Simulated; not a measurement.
# Nb2P2S2, r2SCAN: a self-consistent calculation at fixed positions

Program: an electronic-structure code (development build), plane waves with its own PAW datasets. The cell is strained, with displaced atoms. It was generated, and needn't be a real material. It carries a charge of +2 e.

## Input

Lengths are in Å, energies in eV and positions fractional. Keys for the starting density, mixing and convergence are left out.

```yaml
crystal:
  lattice:
    - [0.006256, -0.002946, 4.767851]
    - [3.464717, -0.002312, 0.004552]
    - [1.725237, 6.008124, -2.385354]
  atoms:
    - { symbol: Nb, position: [0.614621, 0.882067, 0.243367] }
    - { symbol: Nb, position: [0.376133, 0.134609, 0.748319] }
    - { symbol: P, position: [0.235205, 0.501574, 0.996097] }
    - { symbol: P, position: [0.773631, 0.499668, 0.000739] }
    - { symbol: S, position: [0.214639, 0.789124, 0.428401] }
    - { symbol: S, position: [0.786738, 0.200749, 0.575291] }
kpoints:
  mp_grid: { grid: [4, 5, 3], shift: [0.5, 0.5, 0.0] }
magnetization:
  spin_polarized: false
scf:
  occupations: { method: fermi_dirac }
  lower_state_search: "off"
hamiltonian:
  pseudopotentials: { kind: paw }
  xc: r2scan
total_charge: 2
basis:
  ecutwfc: 500
```

## Result

- Free energy: -12488.0578 eV per cell, -2081.3430 eV per atom (its zero depends on the PAW datasets)
- Energy extrapolated to zero smearing: -12488.0481 eV per cell
- Valence electrons: 46
- k-points at the start of the run: 30
- Spin: not polarised

Electrons near each atom are the smooth valence density's integral over a sphere (radii in Å: Nb 1.40, P 1.39, S 1.32). The spheres may overlap, only waves up to 11 Å⁻¹ are summed, and the values aren't ionic charges.

| Atom | Electrons |
|---|---|
| Nb 1 | 11.04 |
| Nb 2 | 11.06 |
| P 3 | 4.67 |
| P 4 | 4.60 |
| S 5 | 5.22 |
| S 6 | 5.20 |

Long-wave Fourier components of the smooth valence density, as the integral over the cell of the density times exp(-iG·r), in electrons:

| h k l | d, Å | Re | Im |
|---|---|---|---|
| 0 0 1 | 6.008 | -0.70 | 0.18 |
| 1 0 -1 | 4.434 | -10.3 | -0.04 |
| 1 0 0 | 4.430 | -11.0 | -0.43 |
| 0 1 0 | 3.330 | 7.78 | -0.49 |
| 0 1 1 | 3.328 | 7.58 | -0.29 |
| 1 0 -2 | 3.069 | 6.45 | -0.32 |
| 1 0 1 | 3.065 | 6.06 | 0.55 |
| 0 0 2 | 3.004 | -6.72 | -0.70 |
| 1 1 0 | 2.806 | -8.05 | 0.44 |
| 1 -1 -1 | 2.799 | -8.01 | -0.79 |
| 0 1 -1 | 2.622 | -12.8 | 0.53 |
| 0 1 2 | 2.619 | -12.3 | -0.06 |
| 1 1 -1 | 2.544 | -3.07 | -0.12 |
| 1 1 1 | 2.541 | -4.23 | -0.04 |

This state isn't known to be the ground state.
